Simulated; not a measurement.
# O4F4Sb4, r2SCAN: a self-consistent calculation at fixed positions

Program: an electronic-structure code (development build), plane waves with its own PAW datasets. The cell is a slab in vacuum. It was generated, and needn't be a real material.

## Input

Lengths are in Å, energies in eV and positions fractional. Keys for the starting density, mixing and convergence are left out.

```yaml
crystal:
  lattice:
    - [6.868192, 0.0, 0.0]
    - [0.077155, -8.930537, 0.0]
    - [0.0, 0.0, 19.97012807]
  atoms:
    - { symbol: O, position: [0.998559, 0.056883, 0.44979437] }
    - { symbol: O, position: [0.489159, 0.41423, 0.45013304] }
    - { symbol: O, position: [0.784823, 0.545166, 0.50514343] }
    - { symbol: O, position: [0.306176, 0.951532, 0.49320014] }
    - { symbol: F, position: [0.211538, 0.270793, 0.52325178] }
    - { symbol: F, position: [0.709235, 0.235387, 0.52014838] }
    - { symbol: F, position: [0.581777, 0.760103, 0.42563573] }
    - { symbol: F, position: [0.087103, 0.745108, 0.42712282] }
    - { symbol: Sb, position: [0.090613, 0.063668, 0.55724064] }
    - { symbol: Sb, position: [0.590558, 0.439727, 0.5524126] }
    - { symbol: Sb, position: [0.061556, 0.573311, 0.56961248] }
    - { symbol: Sb, position: [0.566844, 0.935639, 0.57436427] }
kpoints:
  mp_grid: { grid: [3, 2, 1], shift: [0.5, 0.0, 0.0] }
magnetization:
  spin_polarized: false
scf:
  occupations: { method: fermi_dirac, width: 0.0135 }
  lower_state_search: "off"
hamiltonian:
  pseudopotentials: { kind: paw }
  xc: r2scan
efield:
  axis: 3
  dipole_correction: true
basis:
  ecutwfc: 500
```

## Result

- Free energy: -31484.2255 eV per cell, -2623.6855 eV per atom (its zero depends on the PAW datasets)
- Energy extrapolated to zero smearing: -31484.2141 eV per cell
- Valence electrons: 112
- k-points at the start of the run: 4
- Spin: not polarised

Electrons near each atom are the smooth valence density's integral over a sphere (radii in Å: O 0.95, F 0.96, Sb 1.40). The spheres may overlap, only waves up to 11 Å⁻¹ are summed, and the values aren't ionic charges.

| Atom | Electrons |
|---|---|
| O 1 | 5.21 |
| O 2 | 5.25 |
| O 3 | 5.55 |
| O 4 | 5.31 |
| F 5 | 6.63 |
| F 6 | 6.65 |
| F 7 | 6.40 |
| F 8 | 6.39 |
| Sb 9 | 12.81 |
| Sb 10 | 13.20 |
| Sb 11 | 12.64 |
| Sb 12 | 12.65 |

Long-wave Fourier components of the smooth valence density, as its integral over the cell times exp(-iG·r), in electrons:

| h k l | d, Å | Re | Im |
|---|---|---|---|
| 0 0 1 | 19.970 | -104 | 14.2 |
| 0 0 2 | 9.985 | 81.5 | -24.9 |
| 0 1 0 | 8.931 | 0.62 | -0.40 |
| 0 1 1 | 8.152 | 4.79 | 2.12 |
| 0 1 -1 | 8.152 | -5.27 | 1.92 |
| 1 0 0 | 6.868 | -0.85 | 0.09 |
| 0 0 3 | 6.657 | -51.2 | 30.0 |
| 0 1 2 | 6.657 | -10.1 | -6.11 |
| 0 1 -2 | 6.657 | 8.61 | -6.44 |
| 1 0 1 | 6.495 | 0.23 | 0.17 |
| 1 0 -1 | 6.495 | 1.31 | -0.36 |
| 1 0 2 | 5.659 | 0.41 | -0.44 |
| 1 0 -2 | 5.659 | -1.60 | 0.69 |
| 1 1 0 | 5.467 | 4.57 | -10.4 |

This state isn't known to be the ground state.
